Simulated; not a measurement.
# CaMg2Sb2, PBE: a self-consistent calculation at fixed positions

Program: an electronic-structure code (development build), plane waves with its own PAW datasets. The cell is disordered. It was generated, and needn't be a real material.

## Input

Lengths are in Å, energies in eV and positions fractional. Keys for the starting density, mixing and convergence are left out.

```yaml
crystal:
  lattice:
    - [6.229842, -0.155817, 0.008112]
    - [-0.370106, 5.547985, 0.383845]
    - [1.071791, 0.459351, 4.607971]
  atoms:
    - { symbol: Ca, position: [0.757897, 0.604769, 0.568828] }
    - { symbol: Mg, position: [0.00838, 0.130414, 0.139249] }
    - { symbol: Mg, position: [0.317487, 0.137738, 0.530986] }
    - { symbol: Sb, position: [0.598106, 0.039882, 0.950726] }
    - { symbol: Sb, position: [0.20363, 0.662899, 0.006886] }
kpoints:
  mp_grid: { grid: [3, 4, 4], shift: [0.0, 0.5, 0.5] }
magnetization:
  spin_polarized: false
scf:
  occupations: { method: gaussian, width: 0.0182 }
  lower_state_search: "off"
hamiltonian:
  pseudopotentials: { kind: paw }
  xc: pbe
basis:
  ecutwfc: 420
```

## Result

- Free energy: -18634.4833 eV per cell, -3726.8967 eV per atom (its zero depends on the PAW datasets)
- Energy extrapolated to zero smearing: -18634.4830 eV per cell
- Valence electrons: 60
- k-points at the start of the run: 24
- Spin: not polarised

Electrons near each atom are the smooth valence density's integral over a sphere (radii in Å: Ca 1.40, Mg 1.40, Sb 1.40). The spheres may overlap, only waves up to 11 Å⁻¹ are summed, and the values aren't ionic charges.

| Atom | Electrons |
|---|---|
| Ca 1 | 8.32 |
| Mg 2 | 8.85 |
| Mg 3 | 8.78 |
| Sb 4 | 13.11 |
| Sb 5 | 13.05 |

Long-wave Fourier components of the smooth valence density, as the integral over the cell of the density times exp(-iG·r), in electrons:

| h k l | d, Å | Re | Im |
|---|---|---|---|
| 1 0 0 | 6.022 | -1.13 | -5.30 |
| 0 1 0 | 5.466 | 11.0 | -0.52 |
| 0 0 1 | 4.562 | 13.3 | 1.40 |
| 1 -1 0 | 4.335 | -8.25 | -0.55 |
| 1 0 1 | 4.151 | -1.73 | -13.4 |
| 0 1 1 | 3.846 | 3.75 | 3.09 |
| 1 1 0 | 3.810 | -6.49 | 2.98 |
| 1 1 1 | 3.421 | 10.2 | 8.21 |
| 1 0 -1 | 3.276 | 6.24 | 5.72 |
| 0 1 -1 | 3.237 | 9.99 | 6.39 |
| 1 -1 1 | 3.201 | -13.7 | 15.2 |
| 1 -1 -1 | 3.087 | -25.4 | 23.2 |
| 2 0 0 | 3.011 | -7.66 | -8.27 |
| 2 0 1 | 2.849 | 9.81 | -25.5 |

This state isn't known to be the ground state.
